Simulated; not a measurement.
# Rb2Cl2F2, PBE: a self-consistent calculation at fixed positions

Program: an electronic-structure code (development build), plane waves with its own PAW datasets. The cell is a known structure type with other elements put in, at an estimated volume. It was generated, and needn't be a real material.

## Input

Lengths are in Å, energies in eV and positions fractional. Keys for the starting density, mixing and convergence are left out.

```yaml
crystal:
  lattice:
    - [4.312414, 0.0, 0.0]
    - [0.0, 4.312414, 0.0]
    - [0.0, 0.0, 7.830437]
  atoms:
    - { symbol: Rb, position: [0.0, 0.5, 0.195] }
    - { symbol: Rb, position: [0.5, 0.0, 0.805] }
    - { symbol: Cl, position: [0.0, 0.5, 0.65] }
    - { symbol: Cl, position: [0.5, 0.0, 0.35] }
    - { symbol: F, position: [0.5, 0.5, 0.0] }
    - { symbol: F, position: [0.0, 0.0, 0.0] }
kpoints:
  mp_grid: { grid: [4, 4, 3], shift: [0.0, 0.0, 0.0] }
magnetization:
  spin_polarized: false
scf:
  occupations: { method: fermi_dirac }
  lower_state_search: "off"
hamiltonian:
  pseudopotentials: { kind: paw }
  xc: pbe
basis:
  ecutwfc: 420
```

## Result

- Free energy: -10312.8474 eV per cell, -1718.8079 eV per atom (its zero depends on the PAW datasets)
- Energy extrapolated to zero smearing: -10312.6370 eV per cell
- Valence electrons: 46
- k-points at the start of the run: 12
- Spin: not polarised

Electrons near each atom are the smooth valence density's integral over a sphere (radii in Å: Rb 1.40, Cl 1.28, F 0.96). The spheres may overlap, only waves up to 11 Å⁻¹ are summed, and the values aren't ionic charges.

| Atom | Electrons |
|---|---|
| Rb 1 | 7.51 |
| Rb 2 | 7.51 |
| Cl 3 | 5.99 |
| Cl 4 | 5.99 |
| F 5 | 6.57 |
| F 6 | 6.57 |

Long-wave Fourier components of the smooth valence density, as its integral over the cell times exp(-iG·r), in electrons:

| h k l | d, Å | Re | Im |
|---|---|---|---|
| 0 0 1 | 7.830 | 11.5 | 0.00 |
| 0 0 2 | 3.915 | 0.90 | 0.00 |
| 0 1 1 | 3.777 | 0.00 | 2.83 |
| 0 1 -1 | 3.777 | 0.00 | -2.83 |
| 1 0 1 | 3.777 | 0.00 | -2.83 |
| 1 0 -1 | 3.777 | 0.00 | 2.83 |
| 1 1 0 | 3.049 | -4.54 | 0.00 |
| 1 -1 0 | 3.049 | -4.54 | 0.00 |
| 0 1 2 | 2.899 | 0.00 | 11.3 |
| 0 1 -2 | 2.899 | 0.00 | -11.3 |
| 1 0 2 | 2.899 | 0.00 | -11.3 |
| 1 0 -2 | 2.899 | 0.00 | 11.3 |
| 1 1 1 | 2.841 | 11.7 | 0.00 |
| 1 1 -1 | 2.841 | 11.7 | 0.00 |

This state isn't known to be the ground state.
